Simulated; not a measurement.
# Au2RbI6, r2SCAN: a self-consistent calculation at fixed positions

Program: an electronic-structure code (development build), plane waves with its own PAW datasets. The cell is a crystal's, with a point defect. It was generated, and needn't be a real material.

## Input

Lengths are in Å, energies in eV and positions fractional. Keys for the starting density, mixing and convergence are left out.

```yaml
crystal:
  lattice:
    - [3.359336, 3.988008, 6.122494]
    - [3.413338, -3.893985, 6.028462]
    - [8.627697, -0.059401, 0.077255]
  atoms:
    - { symbol: Au, position: [0.996938, 0.00715, 0.993929] }
    - { symbol: Au, position: [0.499741, 0.50728, 0.489553] }
    - { symbol: Rb, position: [0.730993, 0.72723, 0.769555] }
    - { symbol: I, position: [0.263098, 0.80841, 0.187226] }
    - { symbol: I, position: [0.20132, 0.73465, 0.820788] }
    - { symbol: I, position: [0.728933, 0.198105, 0.823179] }
    - { symbol: I, position: [0.795211, 0.287362, 0.172897] }
    - { symbol: I, position: [0.716593, 0.735081, 0.349522] }
    - { symbol: I, position: [0.274543, 0.283549, 0.653266] }
kpoints:
  mp_grid: { grid: [3, 3, 3], shift: [0.0, 0.5, 0.5] }
magnetization:
  spin_polarized: false
scf:
  occupations: { method: fermi_dirac }
  lower_state_search: "off"
hamiltonian:
  pseudopotentials: { kind: paw }
  xc: r2scan
total_charge: 1
basis:
  ecutwfc: 500
```

## Result

- Free energy: -74779.7585 eV per cell, -8308.8621 eV per atom (its zero depends on the PAW datasets)
- Energy extrapolated to zero smearing: -74779.5781 eV per cell
- Valence electrons: 148
- k-points at the start of the run: 14
- Spin: not polarised

Electrons near each atom are the smooth valence density's integral over a sphere (radii in Å: Au 1.40, Rb 1.40, I 1.40). The spheres may overlap, only waves up to 11 Å⁻¹ are summed, and the values aren't ionic charges.

| Atom | Electrons |
|---|---|
| Au 1 | 17.91 |
| Au 2 | 17.65 |
| Rb 3 | 7.43 |
| I 4 | 14.97 |
| I 5 | 15.00 |
| I 6 | 15.02 |
| I 7 | 14.97 |
| I 8 | 14.98 |
| I 9 | 14.97 |

Long-wave Fourier components of the smooth valence density, as its integral over the cell times exp(-iG·r), in electrons:

| h k l | d, Å | Re | Im |
|---|---|---|---|
| 0 0 1 | 7.497 | 9.62 | 6.99 |
| 1 0 0 | 6.674 | -0.85 | 7.32 |
| 1 1 1 | 6.548 | 8.65 | -7.54 |
| 0 1 0 | 6.531 | -0.39 | 7.50 |
| 1 1 0 | 6.044 | 51.0 | -3.56 |
| 0 1 1 | 5.820 | 52.9 | -1.82 |
| 1 0 1 | 5.762 | 53.0 | 3.66 |
| 1 0 -1 | 4.456 | 21.0 | 0.98 |
| 0 1 -1 | 4.345 | 18.9 | -2.49 |
| 1 1 2 | 4.269 | 4.72 | 3.16 |
| 2 1 1 | 4.015 | 8.25 | 1.97 |
| 1 2 1 | 3.971 | 7.92 | 4.68 |
| 1 -1 0 | 3.940 | 9.99 | 0.52 |
| 1 1 -1 | 3.863 | 55.4 | 4.39 |

This state isn't known to be the ground state.
